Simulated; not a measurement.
# CrS2, r2SCAN with spin-orbit coupling: a self-consistent calculation at fixed positions

Program: an electronic-structure code (development build), plane waves with its own PAW datasets. The cell is a known structure type with other elements put in, at an estimated volume. It was generated, and needn't be a real material.

## Input

Lengths are in Å, energies in eV and positions fractional. Keys for the starting density, mixing and convergence are left out.

```yaml
crystal:
  lattice:
    - [2.914602, 1.689775, 0.0]
    - [2.914602, -1.689775, 0.0]
    - [1.074863, 0.0, -11.608749]
  atoms:
    - { symbol: Cr, position: [0.0, 0.0, 0.0], spin: 3, spin_axis: [0.0922, 0.0, -0.99574] }
    - { symbol: S, position: [0.6888, 0.6888, 0.8779] }
    - { symbol: S, position: [0.3112, 0.3112, 0.1221] }
kpoints:
  mp_grid: { grid: [6, 6, 2], shift: [0.5, 0.5, 0.5] }
magnetization:
  noncollinear: true
  spin_orbit: true
scf:
  occupations: { method: fermi_dirac, width: 0.0481 }
hamiltonian:
  pseudopotentials: { kind: paw_fr }
  xc: r2scan
basis:
  ecutwfc: 500
```

## Result

- Free energy: -5194.7852 eV per cell, -1731.5951 eV per atom (its zero depends on the PAW datasets)
- Energy extrapolated to zero smearing: -5194.7782 eV per cell
- Valence electrons: 26
- k-points at the start of the run: 21
- Spin: spinor wavefunctions
- Total spin moment of the cell: about (0.2, 0.0, -2.1) μB

Electrons near each atom are the smooth valence density's integral over a sphere (radii in Å: Cr 1.40, S 1.32). The spheres may overlap, only waves up to 11 Å⁻¹ are summed, and the values aren't ionic charges. The spin moments are the program's own, under a smooth weight round each atom that overlaps its neighbours', so an atom can show some of a neighbour's spin and they needn't add up to the total.

| Atom | Electrons | Spin moment (x, y, z), μB |
|---|---|---|
| Cr 1 | 13.41 | 0.22, 0.00, -2.41 |
| S 2 | 5.29 | -0.02, 0.00, 0.19 |
| S 3 | 5.29 | -0.02, 0.00, 0.19 |

Long-wave Fourier components of the smooth valence density, as the integral over the cell of the density times exp(-iG·r), in electrons:

| h k l | d, Å | Re | Im |
|---|---|---|---|
| 0 0 1 | 11.609 | 21.7 | 0.00 |
| 0 0 2 | 5.804 | 12.6 | 0.00 |
| 0 0 3 | 3.870 | 5.93 | 0.00 |
| 0 1 0 | 2.921 | 7.28 | 0.00 |
| 1 0 0 | 2.921 | 7.28 | 0.00 |
| 1 1 0 | 2.902 | 5.58 | 0.00 |
| 0 0 4 | 2.902 | 4.31 | 0.00 |
| 1 1 1 | 2.879 | 8.88 | 0.00 |
| 0 1 1 | 2.864 | 4.64 | 0.00 |
| 1 0 1 | 2.864 | 4.64 | 0.00 |
| 0 1 -1 | 2.802 | 10.6 | 0.00 |
| 1 0 -1 | 2.802 | 10.6 | 0.00 |
| 1 1 -1 | 2.756 | 4.33 | 0.00 |
| 1 1 2 | 2.697 | 11.4 | 0.00 |

This state isn't known to be the ground state.
